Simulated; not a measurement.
# S6Te4, a composed functional: a self-consistent calculation at fixed positions

Program: an electronic-structure code (development build), plane waves with its own PAW datasets. The cell is a known structure type with other elements put in, then strained and with its atoms displaced. It was generated, and needn't be a real material.

## Input

Lengths are in Å, energies in eV and positions fractional. Keys for the starting density, mixing and convergence are left out.

```yaml
crystal:
  lattice:
    - [3.441434, -6.648421, -0.033007]
    - [-0.057385, 4.19378, -5.796467]
    - [4.493946, 6.684903, 0.132429]
  atoms:
    - { symbol: S, position: [0.528575, 0.755216, 0.75153] }
    - { symbol: S, position: [0.305237, 0.075378, 0.754834] }
    - { symbol: S, position: [0.961402, 0.44876, 0.759268] }
    - { symbol: S, position: [0.429191, 0.218975, 0.257804] }
    - { symbol: S, position: [0.729933, 0.917103, 0.233237] }
    - { symbol: S, position: [0.078812, 0.569374, 0.221188] }
    - { symbol: Te, position: [0.419965, 0.671456, 0.080303] }
    - { symbol: Te, position: [0.163088, 0.835757, 0.486307] }
    - { symbol: Te, position: [0.6501, 0.377102, 0.940584] }
    - { symbol: Te, position: [0.837597, 0.189672, 0.537953] }
kpoints:
  mp_grid: { grid: [3, 3, 3], shift: [0.5, 0.5, 0.5] }
magnetization:
  spin_polarized: false
scf:
  occupations: { method: cold, width: 0.0964 }
  lower_state_search: "off"
hamiltonian:
  pseudopotentials: { kind: paw }
  xc: { exchange: r2scan, correlation: pbe }
basis:
  ecutwfc: 500
```

## Result

- Free energy: -33407.2547 eV per cell, -3340.7255 eV per atom (its zero depends on the PAW datasets)
- Energy extrapolated to zero smearing: -33407.2553 eV per cell
- Valence electrons: 100
- k-points at the start of the run: 14
- Spin: not polarised

Electrons near each atom are the smooth valence density's integral over a sphere (radii in Å: S 1.32, Te 1.40). The spheres may overlap, only waves up to 11 Å⁻¹ are summed, and the values aren't ionic charges.

| Atom | Electrons |
|---|---|
| S 1 | 5.10 |
| S 2 | 5.09 |
| S 3 | 5.06 |
| S 4 | 5.05 |
| S 5 | 5.32 |
| S 6 | 5.01 |
| Te 7 | 13.92 |
| Te 8 | 13.74 |
| Te 9 | 13.75 |
| Te 10 | 13.70 |

Long-wave Fourier components of the smooth valence density, as its integral over the cell times exp(-iG·r), in electrons:

| h k l | d, Å | Re | Im |
|---|---|---|---|
| 0 0 1 | 6.758 | -0.53 | 0.54 |
| 1 -1 -1 | 6.113 | 3.67 | 5.17 |
| 1 0 0 | 6.069 | -8.12 | 2.24 |
| 0 1 0 | 5.843 | -3.49 | 2.26 |
| 1 0 -1 | 5.443 | -21.8 | 1.96 |
| 1 -1 0 | 5.351 | -20.9 | -0.62 |
| 0 1 1 | 5.240 | -14.3 | 2.19 |
| 1 -1 -2 | 4.004 | -32.9 | -6.18 |
| 1 0 1 | 3.942 | -32.1 | 6.59 |
| 0 1 -1 | 3.893 | -31.8 | 2.98 |
| 2 -1 -1 | 3.742 | 31.6 | -1.67 |
| 1 1 0 | 3.582 | 28.2 | -8.49 |
| 1 -2 -1 | 3.573 | 33.6 | 8.82 |
| 1 0 -2 | 3.447 | 6.46 | 2.88 |

This state isn't known to be the ground state.
